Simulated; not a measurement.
# La4Ti2O8, revPBE: a self-consistent calculation at fixed positions

Program: an electronic-structure code (development build), plane waves with its own PAW datasets. The cell is a known structure type with other elements put in, at an estimated volume. It was generated, and needn't be a real material.

## Input

Lengths are in Å, energies in eV and positions fractional. Keys for the starting density, mixing and convergence are left out.

```yaml
crystal:
  lattice:
    - [-5.46992231, 0.0, 0.0]
    - [0.0, -5.50487379, 0.0]
    - [2.73496066, 0.0, 6.28984009]
  atoms:
    - { symbol: La, position: [0.3657, 0.012, 0.7314] }
    - { symbol: La, position: [0.8657, 0.488, 0.7314] }
    - { symbol: La, position: [0.6343, 0.988, 0.2686] }
    - { symbol: La, position: [0.1343, 0.512, 0.2686] }
    - { symbol: Ti, position: [0.0, 0.0, 0.0] }
    - { symbol: Ti, position: [0.5, 0.5, 0.0] }
    - { symbol: O, position: [0.734, 0.75, 0.968] }
    - { symbol: O, position: [0.766, 0.25, 0.032] }
    - { symbol: O, position: [0.266, 0.25, 0.032] }
    - { symbol: O, position: [0.234, 0.75, 0.968] }
    - { symbol: O, position: [0.179, 0.947, 0.358] }
    - { symbol: O, position: [0.679, 0.553, 0.358] }
    - { symbol: O, position: [0.821, 0.053, 0.642] }
    - { symbol: O, position: [0.321, 0.447, 0.642] }
kpoints:
  mp_grid: { grid: [4, 3, 3], shift: [0.5, 0.5, 0.0] }
magnetization:
  spin_polarized: false
scf:
  occupations: { method: gaussian, width: 0.152 }
  lower_state_search: "off"
hamiltonian:
  pseudopotentials: { kind: paw }
  xc: revpbe
basis:
  ecutwfc: 420
```

## Result

- Free energy: -34604.0044 eV per cell, -2471.7146 eV per atom (its zero depends on the PAW datasets)
- Energy extrapolated to zero smearing: -34603.9517 eV per cell
- Valence electrons: 116
- k-points at the start of the run: 12
- Spin: not polarised

Electrons near each atom are the smooth valence density's integral over a sphere (radii in Å: La 1.40, Ti 1.40, O 0.95). The spheres may overlap, only waves up to 11 Å⁻¹ are summed, and the values aren't ionic charges.

| Atom | Electrons |
|---|---|
| La 1 | 8.34 |
| La 2 | 8.34 |
| La 3 | 8.34 |
| La 4 | 8.34 |
| Ti 5 | 11.99 |
| Ti 6 | 11.99 |
| O 7 | 5.82 |
| O 8 | 5.82 |
| O 9 | 5.82 |
| O 10 | 5.82 |
| O 11 | 5.64 |
| O 12 | 5.64 |
| O 13 | 5.64 |
| O 14 | 5.64 |

Long-wave Fourier components of the smooth valence density, as its integral over the cell times exp(-iG·r), in electrons:

| h k l | d, Å | Re | Im |
|---|---|---|---|
| 0 0 1 | 6.290 | 24.9 | 0.00 |
| 0 1 1 | 4.142 | 3.11 | 0.00 |
| 0 1 -1 | 4.142 | -3.11 | 0.00 |
| 1 1 0 | 3.708 | 10.6 | 0.00 |
| 1 1 -1 | 3.708 | 10.6 | 0.00 |
| 1 -1 0 | 3.708 | 10.6 | 0.00 |
| 1 -1 -1 | 3.708 | 10.6 | 0.00 |
| 0 0 2 | 3.145 | 11.3 | 0.00 |
| 1 1 1 | 2.848 | 10.1 | 0.00 |
| 1 1 -2 | 2.848 | 10.1 | 0.00 |
| 1 -1 1 | 2.848 | 10.1 | 0.00 |
| 1 -1 -2 | 2.848 | 10.1 | 0.00 |
| 0 2 0 | 2.752 | 23.9 | 0.00 |
| 2 0 -1 | 2.735 | 27.6 | 0.00 |

This state isn't known to be the ground state.
